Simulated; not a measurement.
# Na2CdPbLu4In12, r2SCAN: a self-consistent calculation at fixed positions

Program: an electronic-structure code (development build), plane waves with its own PAW datasets. The cell is a stack of two films. It was generated, and needn't be a real material.

## Input

Lengths are in Å, energies in eV and positions fractional. Keys for the starting density, mixing and convergence are left out.

```yaml
crystal:
  lattice:
    - [4.88232, 0.056087, -0.031546]
    - [-0.056087, -4.923904, -0.013836]
    - [-0.130096, 0.057059, 20.096511]
  atoms:
    - { symbol: Na, position: [0.249989, 0.007464, 0.145097] }
    - { symbol: Cd, position: [0.285406, 0.453289, 0.031593] }
    - { symbol: Pb, position: [0.753371, 0.470484, 0.140271] }
    - { symbol: Na, position: [0.801785, 0.926652, 0.046462] }
    - { symbol: Lu, position: [0.172307, 0.693355, 0.266087] }
    - { symbol: Lu, position: [0.22824, 0.630381, 0.454634] }
    - { symbol: Lu, position: [0.270692, 0.684664, 0.65931] }
    - { symbol: Lu, position: [0.202572, 0.715589, 0.846912] }
    - { symbol: In, position: [0.748268, 0.152181, 0.242328] }
    - { symbol: In, position: [0.691376, 0.228272, 0.463518] }
    - { symbol: In, position: [0.673654, 0.205947, 0.653053] }
    - { symbol: In, position: [0.71409, 0.165334, 0.853943] }
    - { symbol: In, position: [0.668147, 0.623412, 0.373] }
    - { symbol: In, position: [0.758378, 0.698026, 0.55315] }
    - { symbol: In, position: [0.714474, 0.752738, 0.76018] }
    - { symbol: In, position: [0.694302, 0.607853, 0.953157] }
    - { symbol: In, position: [0.227399, 0.166993, 0.342648] }
    - { symbol: In, position: [0.212197, 0.179082, 0.55573] }
    - { symbol: In, position: [0.172958, 0.21204, 0.752062] }
    - { symbol: In, position: [0.219424, 0.198668, 0.927805] }
kpoints:
  mp_grid: { grid: [4, 4, 1], shift: [0.0, 0.5, 0.0] }
magnetization:
  spin_polarized: false
scf:
  occupations: { method: fermi_dirac }
  lower_state_search: "off"
hamiltonian:
  pseudopotentials: { kind: paw }
  xc: r2scan
basis:
  ecutwfc: 500
```

## Result

- Free energy: -149483.6804 eV per cell, -7474.1840 eV per atom (its zero depends on the PAW datasets)
- Energy extrapolated to zero smearing: -149483.5335 eV per cell
- Valence electrons: 308
- k-points at the start of the run: 8
- Spin: not polarised

Electrons near each atom are the smooth valence density's integral over a sphere (radii in Å: Na 1.40, Cd 1.40, Pb 1.40, Lu 1.40, In 1.40). The spheres may overlap, only waves up to 11 Å⁻¹ are summed, and the values aren't ionic charges.

| Atom | Electrons |
|---|---|
| Na 1 | 8.32 |
| Cd 2 | 18.90 |
| Pb 3 | 12.18 |
| Na 4 | 8.43 |
| Lu 5 | 22.83 |
| Lu 6 | 22.92 |
| Lu 7 | 22.85 |
| Lu 8 | 22.93 |
| In 9 | 11.57 |
| In 10 | 11.56 |
| In 11 | 11.49 |
| In 12 | 11.59 |
| In 13 | 11.62 |
| In 14 | 11.53 |
| In 15 | 11.62 |
| In 16 | 11.58 |
| In 17 | 11.55 |
| In 18 | 11.54 |
| In 19 | 11.56 |
| In 20 | 11.75 |

Long-wave Fourier components of the smooth valence density, as its integral over the cell times exp(-iG·r), in electrons:

| h k l | d, Å | Re | Im |
|---|---|---|---|
| 0 0 1 | 20.095 | -10.0 | 14.0 |
| 0 0 2 | 10.047 | -2.82 | 16.0 |
| 0 0 3 | 6.698 | -0.58 | 6.23 |
| 0 0 4 | 5.024 | 4.73 | 1.60 |
| 0 1 0 | 4.923 | -34.9 | 29.9 |
| 1 0 0 | 4.881 | 4.65 | -48.3 |
| 0 1 -1 | 4.788 | 9.19 | -18.3 |
| 0 1 1 | 4.775 | -4.34 | -4.27 |
| 1 0 -1 | 4.757 | -3.26 | 13.5 |
| 1 0 1 | 4.729 | 9.85 | -0.58 |
| 0 1 -2 | 4.431 | -14.2 | -11.1 |
| 1 0 -2 | 4.413 | -25.3 | -1.21 |
| 0 1 2 | 4.410 | -32.5 | -17.8 |
| 1 0 2 | 4.368 | 0.11 | 10.9 |

This state isn't known to be the ground state.
